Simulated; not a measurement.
# Se4Na4K4, a composed functional: a self-consistent calculation at fixed positions

Program: an electronic-structure code (development build), plane waves with its own PAW datasets. The cell is strained, with displaced atoms. It was generated, and needn't be a real material.

## Input

Lengths are in Å, energies in eV and positions fractional. Keys for the starting density, mixing and convergence are left out.

```yaml
crystal:
  lattice:
    - [7.897274, 9.6e-05, 0.000125]
    - [5.7e-05, 4.717005, -0.000108]
    - [0.000135, -0.000194, 8.472592]
  atoms:
    - { symbol: Se, position: [0.219415, 0.283444, 0.436019] }
    - { symbol: Se, position: [0.284722, 0.724702, 0.884581] }
    - { symbol: Se, position: [0.722947, 0.211532, 0.094649] }
    - { symbol: Se, position: [0.805651, 0.768387, 0.619139] }
    - { symbol: Na, position: [0.361023, 0.231011, 0.094398] }
    - { symbol: Na, position: [0.171105, 0.843029, 0.592781] }
    - { symbol: Na, position: [0.842236, 0.268938, 0.451367] }
    - { symbol: Na, position: [0.664268, 0.703628, 0.921175] }
    - { symbol: K, position: [0.500653, 0.234658, 0.716981] }
    - { symbol: K, position: [0.999907, 0.751786, 0.190024] }
    - { symbol: K, position: [0.973045, 0.215526, 0.824843] }
    - { symbol: K, position: [0.526317, 0.757657, 0.313263] }
kpoints:
  mp_grid: { grid: [3, 4, 2], shift: [0.5, 0.0, 0.0] }
magnetization:
  spin_polarized: false
scf:
  occupations: { method: fermi_dirac }
  lower_state_search: "off"
hamiltonian:
  pseudopotentials: { kind: paw }
  xc:
    exchange: { pbe: { weight: 1.0, kappa: 0.852, mu: 0.2042 } }
    correlation: lda
basis:
  ecutwfc: 420
```

## Result

- Free energy: -34218.5724 eV per cell, -2851.5477 eV per atom (its zero depends on the PAW datasets)
- Energy extrapolated to zero smearing: -34218.5724 eV per cell
- Valence electrons: 136
- k-points at the start of the run: 14
- Spin: not polarised

Electrons near each atom are the smooth valence density's integral over a sphere (radii in Å: Se 1.40, Na 1.40, K 1.40). The spheres may overlap, only waves up to 11 Å⁻¹ are summed, and the values aren't ionic charges.

| Atom | Electrons |
|---|---|
| Se 1 | 15.10 |
| Se 2 | 15.10 |
| Se 3 | 15.14 |
| Se 4 | 15.14 |
| Na 5 | 8.28 |
| Na 6 | 8.47 |
| Na 7 | 8.33 |
| Na 8 | 8.36 |
| K 9 | 7.89 |
| K 10 | 7.85 |
| K 11 | 7.90 |
| K 12 | 7.86 |

Long-wave Fourier components of the smooth valence density, as the integral over the cell of the density times exp(-iG·r), in electrons:

| h k l | d, Å | Re | Im |
|---|---|---|---|
| 0 0 1 | 8.473 | -0.02 | 7.64 |
| 1 0 0 | 7.897 | 1.15 | 2.53 |
| 1 0 1 | 5.777 | -13.9 | 7.32 |
| 1 0 -1 | 5.777 | -17.3 | 2.52 |
| 0 1 0 | 4.717 | 4.39 | -0.87 |
| 0 0 2 | 4.236 | 13.8 | -3.26 |
| 0 1 -1 | 4.121 | 18.4 | 0.33 |
| 0 1 1 | 4.121 | -20.1 | 3.20 |
| 1 1 0 | 4.050 | 2.62 | 4.28 |
| 1 -1 0 | 4.050 | 2.15 | 1.01 |
| 2 0 0 | 3.949 | -33.2 | 5.93 |
| 1 0 2 | 3.733 | 26.6 | -6.18 |
| 1 0 -2 | 3.733 | -19.8 | 1.98 |
| 1 1 -1 | 3.654 | 16.9 | -1.50 |

This state isn't known to be the ground state.
